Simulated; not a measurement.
# GeMn3N, r2SCANh: a self-consistent calculation at fixed positions

Program: an electronic-structure code (development build), plane waves with its own PAW datasets. The cell is a known structure type with other elements put in, then strained and with its atoms displaced. It was generated, and needn't be a real material.

## Input

Lengths are in Å, energies in eV and positions fractional. Keys for the starting density, mixing and convergence are left out.

```yaml
crystal:
  lattice:
    - [3.859045, 0.00431, -0.002749]
    - [0.00431, 3.832392, -0.005836]
    - [-0.002749, -0.005836, 3.829746]
  atoms:
    - { symbol: Ge, position: [0.027358, 0.019476, 0.978525], spin: 0.0 }
    - { symbol: Mn, position: [0.995565, 0.537043, 0.485317], spin: 4.5 }
    - { symbol: Mn, position: [0.504914, 0.002876, 0.503078], spin: 4.5 }
    - { symbol: Mn, position: [0.513976, 0.48521, 0.012934], spin: 4.5 }
    - { symbol: "N", position: [0.51695, 0.518782, 0.494697], spin: 0.0 }
kpoints:
  mp_grid: { grid: [3, 3, 3], shift: [0, 0, 0] }
magnetization:
  spin_polarized: true
scf:
  occupations: { method: gaussian, width: 0.2944 }
hamiltonian:
  pseudopotentials: { kind: paw }
  xc: r2scanh
basis:
  ecutwfc: 500
```

## Result

The hybrid ran on the mesh above. Its free energy and density were then corrected to a 5×5×5 mesh, by adding the change that an r2SCAN run showed between the two meshes.

- Free energy: -16398.1717 eV per cell, -3279.6343 eV per atom (its zero depends on the PAW datasets)
- Valence electrons: 64
- k-points at the start of the run: 14
- Spin: collinear
- Total spin moment of the cell: about 3.3 μB

Electrons near each atom are the smooth valence density's integral over a sphere (radii in Å: Ge 1.40, Mn 1.40, N 1.02). The spheres may overlap, only waves up to 11 Å⁻¹ are summed, and the values aren't ionic charges. The spin moments are the program's own, from other spheres that don't overlap.

| Atom | Electrons | Spin moment, μB |
|---|---|---|
| Ge 1 | 13.32 | -0.07 |
| Mn 2 | 15.14 | -3.01 |
| Mn 3 | 15.17 | 2.93 |
| Mn 4 | 15.16 | 2.92 |
| N 5 | 5.41 | -0.02 |

Long-wave Fourier components of the smooth valence density, as the integral over the cell of the density times exp(-iG·r), in electrons:

| h k l | d, Å | Re | Im |
|---|---|---|---|
| 1 0 0 | 3.859 | -4.85 | 0.28 |
| 0 1 0 | 3.832 | -4.43 | 0.53 |
| 0 0 1 | 3.830 | -4.83 | -0.48 |
| 1 1 0 | 2.722 | 2.27 | -0.83 |
| 1 0 -1 | 2.720 | 2.08 | -2.63 |
| 1 0 1 | 2.716 | 2.71 | -0.60 |
| 1 -1 0 | 2.716 | 2.69 | -4.61 |
| 0 1 -1 | 2.713 | 1.82 | -7.68 |
| 0 1 1 | 2.705 | 2.37 | -1.28 |
| 1 1 -1 | 2.222 | 29.3 | -4.58 |
| 1 -1 1 | 2.217 | 29.4 | 1.01 |
| 1 1 1 | 2.216 | 30.1 | -2.89 |
| 1 -1 -1 | 2.214 | 30.0 | -0.77 |
| 2 0 0 | 1.929 | 30.3 | -4.12 |

This state isn't known to be the ground state. The atoms' spin moments are those before the correction to the finer mesh.
